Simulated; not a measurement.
# W2Cu6P5, r2SCAN +U: a self-consistent calculation at fixed positions

Program: an electronic-structure code (development build), plane waves with its own PAW datasets. The cell is a known structure type with other elements put in, then strained and with its atoms displaced. It was generated, and needn't be a real material.

## Input

Lengths are in Å, energies in eV and positions fractional. Keys for the starting density, mixing and convergence are left out.

```yaml
crystal:
  lattice:
    - [0.00967, 3.967737, -0.001204]
    - [3.962675, 0.00967, -0.001022]
    - [1.989233, 1.992307, -11.795139]
  atoms:
    - { symbol: W, position: [0.366322, 0.338848, 0.297981] }
    - { symbol: W, position: [0.644477, 0.656531, 0.705982] }
    - { symbol: Cu, position: [0.064381, 0.566337, 0.898165] }
    - { symbol: Cu, position: [0.539809, 0.085676, 0.893992] }
    - { symbol: Cu, position: [0.946, 0.456155, 0.104147] }
    - { symbol: Cu, position: [0.445185, 0.964649, 0.103426] }
    - { symbol: Cu, position: [0.755691, 0.278271, 0.499405] }
    - { symbol: Cu, position: [0.250157, 0.778342, 0.490143] }
    - { symbol: P, position: [0.498063, 0.508229, 0.000718] }
    - { symbol: P, position: [0.105187, 0.127426, 0.786348] }
    - { symbol: P, position: [0.878649, 0.919296, 0.205252] }
    - { symbol: P, position: [0.220328, 0.192251, 0.598477] }
    - { symbol: P, position: [0.812563, 0.803961, 0.406625] }
kpoints:
  mp_grid: { grid: [5, 5, 2], shift: [0.5, 0.5, 0.0] }
magnetization:
  spin_polarized: false
scf:
  occupations: { method: fermi_dirac }
  lower_state_search: "off"
hamiltonian:
  pseudopotentials: { kind: paw }
  xc: r2scan
  hubbard:
    projectors: all-electron-ortho-atomic
    sites:
      - { species: Cu, l: d, u_eff: 6.47 }
      - { species: W, l: d, u_eff: 0.65 }
basis:
  ecutwfc: 500
```

## Result

- Free energy: -64363.5316 eV per cell, -4951.0409 eV per atom (its zero depends on the PAW datasets)
- Energy extrapolated to zero smearing: -64363.3785 eV per cell
- Valence electrons: 167
- k-points at the start of the run: 26
- Spin: not polarised

Electrons near each atom are the smooth valence density's integral over a sphere (radii in Å: W 1.40, Cu 1.40, P 1.39). The spheres may overlap, only waves up to 11 Å⁻¹ are summed, and the values aren't ionic charges.

| Atom | Electrons |
|---|---|
| W 1 | 11.97 |
| W 2 | 11.98 |
| Cu 3 | 18.99 |
| Cu 4 | 19.00 |
| Cu 5 | 19.06 |
| Cu 6 | 19.05 |
| Cu 7 | 19.12 |
| Cu 8 | 19.15 |
| P 9 | 5.00 |
| P 10 | 4.81 |
| P 11 | 4.77 |
| P 12 | 4.83 |
| P 13 | 4.94 |

Eigenvalues of the Hubbard occupation matrices (for one spin):

- W 1 5d: 0.38 0.48 0.49 0.59 0.60
- W 2 5d: 0.41 0.52 0.53 0.54 0.56
- Cu 3 3d: 0.97 0.97 0.98 0.99 0.99
- Cu 4 3d: 0.97 0.97 0.98 0.99 0.99
- Cu 5 3d: 0.97 0.97 0.98 0.98 0.99
- Cu 6 3d: 0.97 0.97 0.98 0.99 0.99
- Cu 7 3d: 0.96 0.98 0.98 0.99 0.99
- Cu 8 3d: 0.96 0.98 0.98 0.99 0.99

Long-wave Fourier components of the smooth valence density, as its integral over the cell times exp(-iG·r), in electrons:

| h k l | d, Å | Re | Im |
|---|---|---|---|
| 0 0 1 | 11.794 | 13.7 | -0.94 |
| 0 0 2 | 5.897 | 34.1 | 2.32 |
| 0 0 3 | 3.931 | -41.9 | -4.16 |
| 1 0 1 | 3.913 | -7.54 | -2.32 |
| 1 0 0 | 3.912 | -9.34 | -2.01 |
| 0 1 1 | 3.908 | -8.45 | -2.80 |
| 0 1 0 | 3.908 | -7.40 | -3.22 |
| 1 0 2 | 3.543 | 13.6 | -2.48 |
| 1 0 -1 | 3.541 | 6.33 | -1.25 |
| 0 1 2 | 3.539 | 6.25 | -0.62 |
| 0 1 -1 | 3.538 | 6.19 | -0.54 |
| 1 0 3 | 3.037 | -1.66 | -1.06 |
| 1 0 -2 | 3.036 | -2.72 | -0.12 |
| 0 1 3 | 3.035 | 2.80 | 0.02 |

This state isn't known to be the ground state.
